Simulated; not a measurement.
# CuO3, a composed functional: a self-consistent calculation at fixed positions

Program: an electronic-structure code (development build), plane waves with its own PAW datasets. The system is an isolated atom, molecule or cluster in a periodic box.

## Input

Lengths are in Å, energies in eV and positions fractional. Keys for the starting density, mixing and convergence are left out.

```yaml
crystal:
  lattice:
    - [10.297174, 0.0, 0.0]
    - [0.0, 11.459744, 0.0]
    - [0.0, 0.0, 11.195064]
  atoms:
    - { symbol: Cu, position: [0.565359699, 0.515071773, 0.483756466], spin: 1 }
    - { symbol: O, position: [0.511789243, 0.390546813, 0.530375831] }
    - { symbol: O, position: [0.564178166, 0.609453187, 0.600219629] }
    - { symbol: O, position: [0.434640301, 0.572848471, 0.399780371] }
kpoints:
  mp_grid: { grid: [1, 1, 1], shift: [0.0, 0.0, 0.0] }
magnetization:
  spin_polarized: true
scf:
  occupations: { method: fermi_dirac, width: 0.0208 }
hamiltonian:
  pseudopotentials: { kind: paw }
  xc:
    exchange: { pbe: { weight: 1.0, kappa: 0.728, mu: 0.1243 } }
    correlation: pbe
total_charge: 1
basis:
  ecutwfc: 420
```

## Result

- Free energy: -8240.0429 eV per cell, -2060.0107 eV per atom (its zero depends on the PAW datasets)
- Energy extrapolated to zero smearing: -8240.0429 eV per cell
- Valence electrons: 36
- k-points at the start of the run: 1
- Spin: collinear
- Total spin moment of the cell: about 6.0 μB

Electrons near each atom are the smooth valence density's integral over a sphere (radii in Å: Cu 1.40, O 0.95). The spheres may overlap, only waves up to 11 Å⁻¹ are summed, and the values aren't ionic charges. The spin moments are the program's own, from other spheres that don't overlap.

| Atom | Electrons | Spin moment, μB |
|---|---|---|
| Cu 1 | 20.32 | 0.96 |
| O 2 | 5.35 | 1.18 |
| O 3 | 5.24 | 1.29 |
| O 4 | 5.17 | 1.40 |

Long-wave Fourier components of the smooth valence density, as its integral over the cell times exp(-iG·r), in electrons:

| h k l | d, Å | Re | Im |
|---|---|---|---|
| 0 1 0 | 11.460 | -31.9 | 4.22 |
| 0 0 1 | 11.195 | -32.8 | -0.65 |
| 1 0 0 | 10.297 | -32.7 | 7.43 |
| 0 1 1 | 8.008 | 29.5 | -1.72 |
| 0 1 -1 | 8.008 | 29.1 | -4.32 |
| 1 1 0 | 7.659 | 28.1 | -10.4 |
| 1 -1 0 | 7.659 | 29.7 | -3.41 |
| 1 0 1 | 7.579 | 27.8 | -6.75 |
| 1 0 -1 | 7.579 | 31.8 | -7.77 |
| 1 1 1 | 6.321 | -24.5 | 6.87 |
| 1 1 -1 | 6.321 | -27.2 | 11.6 |
| 1 -1 1 | 6.321 | -25.5 | 4.50 |
| 1 -1 -1 | 6.321 | -29.0 | 4.22 |
| 0 2 0 | 5.730 | 22.0 | -7.40 |

This state isn't known to be the ground state.
